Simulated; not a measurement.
# Ir4Gd2, PBE: a self-consistent calculation at fixed positions

Program: an electronic-structure code (development build), plane waves with its own PAW datasets. The cell is a known structure type with other elements put in, then strained and with its atoms displaced. It was generated, and needn't be a real material.

## Input

Lengths are in Å, energies in eV and positions fractional. Keys for the starting density, mixing and convergence are left out.

```yaml
crystal:
  lattice:
    - [-0.024895, 3.931697, 3.886822]
    - [3.871939, -0.026357, 3.888284]
    - [3.845044, 3.906263, 0.000538]
  atoms:
    - { symbol: Ir, position: [0.650269, 0.608084, 0.651476] }
    - { symbol: Ir, position: [0.122184, 0.61996, 0.636517] }
    - { symbol: Ir, position: [0.634174, 0.628566, 0.121847] }
    - { symbol: Ir, position: [0.62447, 0.106003, 0.621589] }
    - { symbol: Gd, position: [0.996065, 0.995599, 0.028897] }
    - { symbol: Gd, position: [0.244014, 0.222875, 0.224588] }
kpoints:
  mp_grid: { grid: [4, 4, 4], shift: [0.0, 0.5, 0.5] }
magnetization:
  spin_polarized: false
scf:
  occupations: { method: fermi_dirac }
  lower_state_search: "off"
hamiltonian:
  pseudopotentials: { kind: paw }
  xc: pbe
basis:
  ecutwfc: 420
```

## Result

- Free energy: -66395.3360 eV per cell, -11065.8893 eV per atom (its zero depends on the PAW datasets)
- Energy extrapolated to zero smearing: -66394.5078 eV per cell
- Valence electrons: 104
- k-points at the start of the run: 32
- Spin: not polarised

Electrons near each atom are the smooth valence density's integral over a sphere (radii in Å: Ir 1.40, Gd 1.40). The spheres may overlap, only waves up to 11 Å⁻¹ are summed, and the values aren't ionic charges.

| Atom | Electrons |
|---|---|
| Ir 1 | 15.95 |
| Ir 2 | 15.93 |
| Ir 3 | 15.95 |
| Ir 4 | 15.94 |
| Gd 5 | 15.89 |
| Gd 6 | 15.88 |

Long-wave Fourier components of the smooth valence density, as its integral over the cell times exp(-iG·r), in electrons:

| h k l | d, Å | Re | Im |
|---|---|---|---|
| 0 1 0 | 4.520 | -2.65 | 5.64 |
| 1 0 0 | 4.518 | -2.19 | 7.40 |
| 1 1 1 | 4.480 | -7.59 | -10.4 |
| 0 0 1 | 4.479 | -0.67 | 4.74 |
| 1 0 1 | 3.932 | -2.39 | -3.90 |
| 1 1 0 | 3.887 | -3.47 | -2.02 |
| 0 1 1 | 3.871 | -2.37 | -6.16 |
| 1 -1 0 | 2.777 | 19.1 | -2.84 |
| 0 1 -1 | 2.765 | 18.8 | 5.02 |
| 2 1 1 | 2.764 | 19.0 | 6.55 |
| 1 2 1 | 2.744 | 18.1 | 1.99 |
| 1 0 -1 | 2.742 | 19.0 | 0.59 |
| 1 1 2 | 2.740 | 17.9 | 6.34 |
| 1 -1 1 | 2.374 | 20.7 | -19.7 |

This state isn't known to be the ground state.
